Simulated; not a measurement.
# Zr2Br2, PBE: a self-consistent calculation at fixed positions

Program: an electronic-structure code (development build), plane waves with its own PAW datasets. The cell is strained, with displaced atoms. It was generated, and needn't be a real material.

## Input

Lengths are in Å, energies in eV and positions fractional. Keys for the starting density, mixing and convergence are left out.

```yaml
crystal:
  lattice:
    - [3.59746, -3.0e-06, 0.00667]
    - [-1.798733, 3.111866, -0.013358]
    - [-1.780914, 1.006378, 9.659514]
  atoms:
    - { symbol: Zr, position: [0.17349, 0.65954, 0.653607] }
    - { symbol: Zr, position: [0.749102, 0.199068, 0.375074] }
    - { symbol: Br, position: [0.415586, 0.654347, 0.194527] }
    - { symbol: Br, position: [0.535059, 0.419121, 0.855724] }
kpoints:
  mp_grid: { grid: [6, 6, 2], shift: [0.5, 0.0, 0.0] }
magnetization:
  spin_polarized: false
scf:
  occupations: { method: fermi_dirac }
  lower_state_search: "off"
hamiltonian:
  pseudopotentials: { kind: paw }
  xc: pbe
basis:
  ecutwfc: 420
```

## Result

- Free energy: -13936.9449 eV per cell, -3484.2362 eV per atom (its zero depends on the PAW datasets)
- Energy extrapolated to zero smearing: -13936.9114 eV per cell
- Valence electrons: 38
- k-points at the start of the run: 36
- Spin: not polarised

Electrons near each atom are the smooth valence density's integral over a sphere (radii in Å: Zr 1.40, Br 1.40). The spheres may overlap, only waves up to 11 Å⁻¹ are summed, and the values aren't ionic charges.

| Atom | Electrons |
|---|---|
| Zr 1 | 9.89 |
| Zr 2 | 9.91 |
| Br 3 | 6.22 |
| Br 4 | 6.19 |

Long-wave Fourier components of the smooth valence density, as its integral over the cell times exp(-iG·r), in electrons:

| h k l | d, Å | Re | Im |
|---|---|---|---|
| 0 0 1 | 9.666 | -8.02 | 0.30 |
| 0 0 2 | 4.833 | -7.82 | 2.19 |
| 0 0 3 | 3.222 | 4.82 | 0.03 |
| 1 0 0 | 3.097 | -2.75 | -0.17 |
| 0 1 0 | 3.096 | -5.63 | 0.43 |
| 1 -1 -1 | 3.095 | 3.78 | -2.58 |
| 1 -1 0 | 3.049 | -9.15 | 3.39 |
| 1 0 -1 | 3.045 | -10.8 | -3.70 |
| 0 1 1 | 3.038 | -6.35 | -3.38 |
| 0 1 -1 | 2.866 | 3.00 | 5.11 |
| 1 0 1 | 2.862 | 2.48 | 0.99 |
| 1 -1 -2 | 2.855 | -0.86 | -3.43 |
| 1 -1 1 | 2.751 | 11.8 | -1.03 |
| 1 0 -2 | 2.744 | 12.1 | 5.63 |

This state isn't known to be the ground state.
